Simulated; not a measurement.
# Rb2Br6W, a composed functional: a self-consistent calculation at fixed positions

Program: an electronic-structure code (development build), plane waves with its own PAW datasets. The cell is a slab in vacuum. It was generated, and needn't be a real material.

## Input

Lengths are in Å, energies in eV and positions fractional. Keys for the starting density, mixing and convergence are left out.

```yaml
crystal:
  lattice:
    - [7.412201, 0.0, 0.0]
    - [-3.713914, -12.279282, 0.0]
    - [0.0, 0.0, 18.98324565]
  atoms:
    - { symbol: Rb, position: [0.325836, 0.130397, 0.45260197] }
    - { symbol: Rb, position: [0.954758, 0.417226, 0.54298307] }
    - { symbol: Br, position: [0.452805, 0.40139, 0.55223674] }
    - { symbol: Br, position: [0.4382, 0.910161, 0.53680531] }
    - { symbol: Br, position: [0.816401, 0.140108, 0.44776326] }
    - { symbol: Br, position: [0.82404, 0.640758, 0.46319972] }
    - { symbol: Br, position: [0.962344, 0.905137, 0.53966515] }
    - { symbol: Br, position: [0.317175, 0.640961, 0.46255406] }
    - { symbol: W, position: [0.134394, 0.769574, 0.4993267] }
kpoints:
  mp_grid: { grid: [3, 2, 1], shift: [0.5, 0.0, 0.0] }
magnetization:
  spin_polarized: false
scf:
  occupations: { method: fermi_dirac }
  lower_state_search: "off"
hamiltonian:
  pseudopotentials: { kind: paw }
  xc: { exchange: { b88: 0.44, slater: 0.56 }, correlation: pbe }
efield:
  axis: 3
  dipole_correction: true
  amplitude: -0.188
basis:
  ecutwfc: 420
```

## Result

- Free energy: -32900.5173 eV per cell, -3655.6130 eV per atom (its zero depends on the PAW datasets)
- Energy extrapolated to zero smearing: -32900.3948 eV per cell
- Valence electrons: 74
- k-points at the start of the run: 4
- Spin: not polarised

Electrons near each atom are the smooth valence density's integral over a sphere (radii in Å: Rb 1.40, Br 1.40, W 1.40). The spheres may overlap, only waves up to 11 Å⁻¹ are summed, and the values aren't ionic charges.

| Atom | Electrons |
|---|---|
| Rb 1 | 7.42 |
| Rb 2 | 7.42 |
| Br 3 | 6.00 |
| Br 4 | 6.01 |
| Br 5 | 5.98 |
| Br 6 | 6.01 |
| Br 7 | 6.00 |
| Br 8 | 6.01 |
| W 9 | 12.01 |

Long-wave Fourier components of the smooth valence density, as its integral over the cell times exp(-iG·r), in electrons:

| h k l | d, Å | Re | Im |
|---|---|---|---|
| 0 0 1 | 18.983 | -70.2 | -0.10 |
| 0 1 0 | 12.279 | 1.61 | 11.4 |
| 0 1 1 | 10.310 | -1.96 | -13.7 |
| 0 1 -1 | 10.310 | -1.17 | -9.38 |
| 0 0 2 | 9.492 | 59.7 | 0.18 |
| 0 1 2 | 7.510 | 2.10 | 15.7 |
| 0 1 -2 | 7.510 | 0.76 | 8.15 |
| 1 -1 0 | 7.097 | -10.1 | -11.9 |
| 1 0 0 | 7.095 | 8.80 | -10.6 |
| 1 -1 1 | 6.648 | 10.2 | 12.0 |
| 1 -1 -1 | 6.648 | 9.66 | 11.2 |
| 1 0 1 | 6.646 | -8.55 | 10.5 |
| 1 0 -1 | 6.646 | -8.84 | 10.3 |
| 0 0 3 | 6.328 | -45.2 | -0.23 |

This state isn't known to be the ground state.
